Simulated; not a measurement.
# Ni2Si2Nd, r2SCAN: a self-consistent calculation at fixed positions

Program: an electronic-structure code (development build), plane waves with its own PAW datasets. The cell is disordered. It was generated, and needn't be a real material.

## Input

Lengths are in Å, energies in eV and positions fractional. Keys for the starting density, mixing and convergence are left out.

```yaml
crystal:
  lattice:
    - [5.19294, -0.034255, -0.917083]
    - [0.41031, 3.395517, 0.022496]
    - [0.220095, -0.700564, 4.795531]
  atoms:
    - { symbol: Ni, position: [0.723128, 0.25935, 0.543787] }
    - { symbol: Ni, position: [0.102428, 0.959629, 0.904088] }
    - { symbol: Si, position: [0.092175, 0.858056, 0.427038] }
    - { symbol: Si, position: [0.315995, 0.296294, 0.291353] }
    - { symbol: Nd, position: [0.653493, 0.693111, 0.064862] }
kpoints:
  mp_grid: { grid: [4, 5, 4], shift: [0.0, 0.5, 0.0] }
magnetization:
  spin_polarized: false
scf:
  occupations: { method: fermi_dirac }
  lower_state_search: standard
hamiltonian:
  pseudopotentials: { kind: paw }
  xc: r2scan
basis:
  ecutwfc: 500
```

## Result

- Free energy: -20310.6736 eV per cell, -4062.1347 eV per atom (its zero depends on the PAW datasets)
- Energy extrapolated to zero smearing: -20310.4882 eV per cell
- Valence electrons: 58
- k-points at the start of the run: 42
- Spin: not polarised

Electrons near each atom are the smooth valence density's integral over a sphere (radii in Å: Ni 1.38, Si 1.40, Nd 1.40). The spheres may overlap, only waves up to 11 Å⁻¹ are summed, and the values aren't ionic charges.

| Atom | Electrons |
|---|---|
| Ni 1 | 17.70 |
| Ni 2 | 17.69 |
| Si 3 | 3.88 |
| Si 4 | 3.94 |
| Nd 5 | 11.68 |

Long-wave Fourier components of the smooth valence density, as its integral over the cell times exp(-iG·r), in electrons:

| h k l | d, Å | Re | Im |
|---|---|---|---|
| 1 0 0 | 5.207 | 5.46 | 11.0 |
| 0 0 1 | 4.778 | 4.07 | 5.91 |
| 1 0 -1 | 3.738 | 4.99 | -22.1 |
| 0 1 0 | 3.375 | 11.0 | -4.06 |
| 1 0 1 | 3.337 | 8.88 | -6.46 |
| 1 1 0 | 2.964 | 22.5 | -7.85 |
| 0 1 -1 | 2.926 | 5.46 | 12.6 |
| 1 1 -1 | 2.735 | -7.29 | -22.0 |
| 1 -1 0 | 2.716 | 1.89 | -12.5 |
| 0 1 1 | 2.614 | 12.0 | 26.6 |
| 2 0 0 | 2.604 | -10.5 | -21.4 |
| 2 0 -1 | 2.404 | 6.19 | -9.01 |
| 1 -1 1 | 2.400 | 27.7 | -4.88 |
| 0 0 2 | 2.389 | 17.5 | 2.13 |

This state isn't known to be the ground state.
